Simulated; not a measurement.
# Cd2P2, PBE0: a self-consistent calculation at fixed positions

Program: an electronic-structure code (development build), plane waves with its own PAW datasets. The cell is a known structure type with other elements put in, at an estimated volume. It was generated, and needn't be a real material.

## Input

Lengths are in Å, energies in eV and positions fractional. Keys for the starting density, mixing and convergence are left out.

```yaml
crystal:
  lattice:
    - [4.381176, 0.0, 0.0]
    - [0.0, 4.381176, 0.0]
    - [0.0, 0.0, 4.140239]
  atoms:
    - { symbol: Cd, position: [0.0, 0.5, 0.5] }
    - { symbol: Cd, position: [0.5, 0.0, 0.5] }
    - { symbol: P, position: [0.0, 0.0, 0.0] }
    - { symbol: P, position: [0.5, 0.5, 0.0] }
kpoints:
  mp_grid: { grid: [3, 3, 3], shift: [0, 0, 0] }
magnetization:
  spin_polarized: false
scf:
  occupations: { method: fermi_dirac }
hamiltonian:
  pseudopotentials: { kind: paw }
  xc: pbe0
basis:
  ecutwfc: 420
```

## Result

The hybrid ran on the mesh above. Its free energy and density were then corrected to a 4×4×4 mesh, by adding the change that a PBE run showed between the two meshes.

- Free energy: -18025.3411 eV per cell, -4506.3353 eV per atom (its zero depends on the PAW datasets)
- Valence electrons: 50
- k-points at the start of the run: 6
- Spin: not polarised

Electrons near each atom are the smooth valence density's integral over a sphere (radii in Å: Cd 1.40, P 1.39). The spheres may overlap, only waves up to 11 Å⁻¹ are summed, and the values aren't ionic charges.

| Atom | Electrons |
|---|---|
| Cd 1 | 18.64 |
| Cd 2 | 18.64 |
| P 3 | 4.12 |
| P 4 | 4.12 |

Long-wave Fourier components of the smooth valence density, as its integral over the cell times exp(-iG·r), in electrons:

| h k l | d, Å | Re | Im |
|---|---|---|---|
| 0 0 1 | 4.140 | -26.1 | 0.00 |
| 1 1 0 | 3.098 | -23.7 | 0.00 |
| 1 -1 0 | 3.098 | -23.7 | 0.00 |
| 1 1 1 | 2.480 | 25.1 | 0.00 |
| 1 1 -1 | 2.480 | 25.1 | 0.00 |
| 1 -1 1 | 2.480 | 25.1 | 0.00 |
| 1 -1 -1 | 2.480 | 25.1 | 0.00 |
| 0 2 0 | 2.191 | 21.8 | 0.00 |
| 2 0 0 | 2.191 | 21.8 | 0.00 |
| 0 0 2 | 2.070 | 19.8 | 0.00 |
| 0 2 1 | 1.936 | -17.4 | 0.00 |
| 0 2 -1 | 1.936 | -17.4 | 0.00 |
| 2 0 1 | 1.936 | -17.4 | 0.00 |
| 2 0 -1 | 1.936 | -17.4 | 0.00 |

This state isn't known to be the ground state.
